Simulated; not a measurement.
# Ir2CaSi2, PBE: a self-consistent calculation at fixed positions

Program: an electronic-structure code (development build), plane waves with its own PAW datasets. The cell is a known structure type with other elements put in, then strained and with its atoms displaced. It was generated, and needn't be a real material.

## Input

Lengths are in Å, energies in eV and positions fractional. Keys for the starting density, mixing and convergence are left out.

```yaml
crystal:
  lattice:
    - [-0.053453, 4.038747, -0.01009]
    - [4.240393, -0.053453, 0.109678]
    - [1.966034, 2.004371, -4.730268]
  atoms:
    - { symbol: Ir, position: [0.80681, 0.296487, 0.48204] }
    - { symbol: Ir, position: [0.240676, 0.735937, 0.513979] }
    - { symbol: Ca, position: [0.023552, 0.950779, 0.971498] }
    - { symbol: Si, position: [0.352377, 0.391477, 0.248063] }
    - { symbol: Si, position: [0.636014, 0.620367, 0.734124] }
kpoints:
  mp_grid: { grid: [5, 5, 4], shift: [0.5, 0.0, 0.5] }
magnetization:
  spin_polarized: false
scf:
  occupations: { method: fermi_dirac }
  lower_state_search: "off"
hamiltonian:
  pseudopotentials: { kind: paw }
  xc: pbe
basis:
  ecutwfc: 420
```

## Result

- Free energy: -26961.5885 eV per cell, -5392.3177 eV per atom (its zero depends on the PAW datasets)
- Energy extrapolated to zero smearing: -26961.5551 eV per cell
- Valence electrons: 52
- k-points at the start of the run: 50
- Spin: not polarised

Electrons near each atom are the smooth valence density's integral over a sphere (radii in Å: Ir 1.40, Ca 1.40, Si 1.40). The spheres may overlap, only waves up to 11 Å⁻¹ are summed, and the values aren't ionic charges.

| Atom | Electrons |
|---|---|
| Ir 1 | 16.50 |
| Ir 2 | 16.40 |
| Ca 3 | 8.62 |
| Si 4 | 4.42 |
| Si 5 | 4.37 |

Long-wave Fourier components of the smooth valence density, as its integral over the cell times exp(-iG·r), in electrons:

| h k l | d, Å | Re | Im |
|---|---|---|---|
| 0 0 1 | 4.775 | -19.8 | 1.03 |
| 0 1 0 | 3.949 | -1.08 | 2.71 |
| 0 1 1 | 3.798 | 5.81 | 2.95 |
| 1 0 1 | 3.724 | 1.45 | 0.31 |
| 1 0 0 | 3.714 | 9.28 | -1.79 |
| 1 -1 0 | 2.961 | -12.7 | -1.34 |
| 1 1 1 | 2.886 | -10.7 | 6.35 |
| 0 1 -1 | 2.611 | 10.8 | 0.01 |
| 1 -1 1 | 2.562 | 21.5 | -1.90 |
| 1 1 0 | 2.506 | 19.0 | -3.01 |
| 1 0 2 | 2.505 | 5.50 | 1.11 |
| 1 0 -1 | 2.495 | 0.47 | -0.69 |
| 0 1 2 | 2.483 | 4.73 | 2.94 |
| 1 -1 -1 | 2.473 | 19.2 | -3.75 |

This state isn't known to be the ground state.
